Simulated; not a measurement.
# F6NiSn, r2SCAN: a self-consistent calculation at fixed positions

Program: an electronic-structure code (development build), plane waves with its own PAW datasets. The cell is a known structure type with other elements put in, then strained and with its atoms displaced. It was generated, and needn't be a real material.

## Input

Lengths are in Å, energies in eV and positions fractional. Keys for the starting density, mixing and convergence are left out.

```yaml
crystal:
  lattice:
    - [5.123751, -0.055198, -0.044413]
    - [-2.538885, 4.495416, 0.020123]
    - [0.05491, -2.667214, 4.752301]
  atoms:
    - { symbol: F, position: [0.236725, 0.856179, 0.734932] }
    - { symbol: F, position: [0.746657, 0.142899, 0.245019] }
    - { symbol: F, position: [0.518402, 0.39118, 0.700388] }
    - { symbol: F, position: [0.392993, 0.552977, 0.247619] }
    - { symbol: F, position: [0.840246, 0.096959, 0.708501] }
    - { symbol: F, position: [0.125352, 0.875819, 0.258973] }
    - { symbol: Ni, position: [0.011421, 0.015929, 0.999028] }
    - { symbol: Sn, position: [0.487878, 0.986033, 0.489677] }
kpoints:
  mp_grid: { grid: [4, 5, 4], shift: [0.5, 0.5, 0.0] }
magnetization:
  spin_polarized: false
scf:
  occupations: { method: fermi_dirac, width: 0.0928 }
  lower_state_search: "off"
hamiltonian:
  pseudopotentials: { kind: paw }
  xc: r2scan
basis:
  ecutwfc: 500
```

## Result

- Free energy: -16742.1736 eV per cell, -2092.7717 eV per atom (its zero depends on the PAW datasets)
- Energy extrapolated to zero smearing: -16742.0699 eV per cell
- Valence electrons: 74
- k-points at the start of the run: 40
- Spin: not polarised

Electrons near each atom are the smooth valence density's integral over a sphere (radii in Å: F 0.96, Ni 1.38, Sn 1.40). The spheres may overlap, only waves up to 11 Å⁻¹ are summed, and the values aren't ionic charges.

| Atom | Electrons |
|---|---|
| F 1 | 6.78 |
| F 2 | 6.75 |
| F 3 | 6.81 |
| F 4 | 6.81 |
| F 5 | 6.81 |
| F 6 | 6.78 |
| Ni 7 | 17.07 |
| Sn 8 | 13.64 |

Long-wave Fourier components of the smooth valence density, as the integral over the cell of the density times exp(-iG·r), in electrons:

| h k l | d, Å | Re | Im |
|---|---|---|---|
| 0 0 1 | 4.752 | 0.76 | -1.12 |
| 1 -1 0 | 4.285 | 3.09 | 0.83 |
| 1 0 0 | 4.277 | 2.14 | -4.17 |
| 0 1 -1 | 4.178 | 0.77 | -2.25 |
| 0 1 0 | 3.895 | 30.5 | -1.70 |
| 1 -1 1 | 3.732 | 28.0 | 2.61 |
| 1 0 -1 | 3.702 | 25.9 | -0.10 |
| 1 0 1 | 2.829 | 19.7 | -1.62 |
| 1 -1 -1 | 2.821 | 15.2 | -0.47 |
| 0 1 -2 | 2.699 | 17.7 | -1.76 |
| 1 -2 1 | 2.578 | 1.83 | 0.12 |
| 1 1 -1 | 2.564 | 13.2 | -1.50 |
| 2 -1 0 | 2.562 | 2.46 | -2.78 |
| 0 1 1 | 2.476 | 8.11 | 0.26 |

This state isn't known to be the ground state. Spin polarisation was switched off, and a magnetic state may lie much lower.
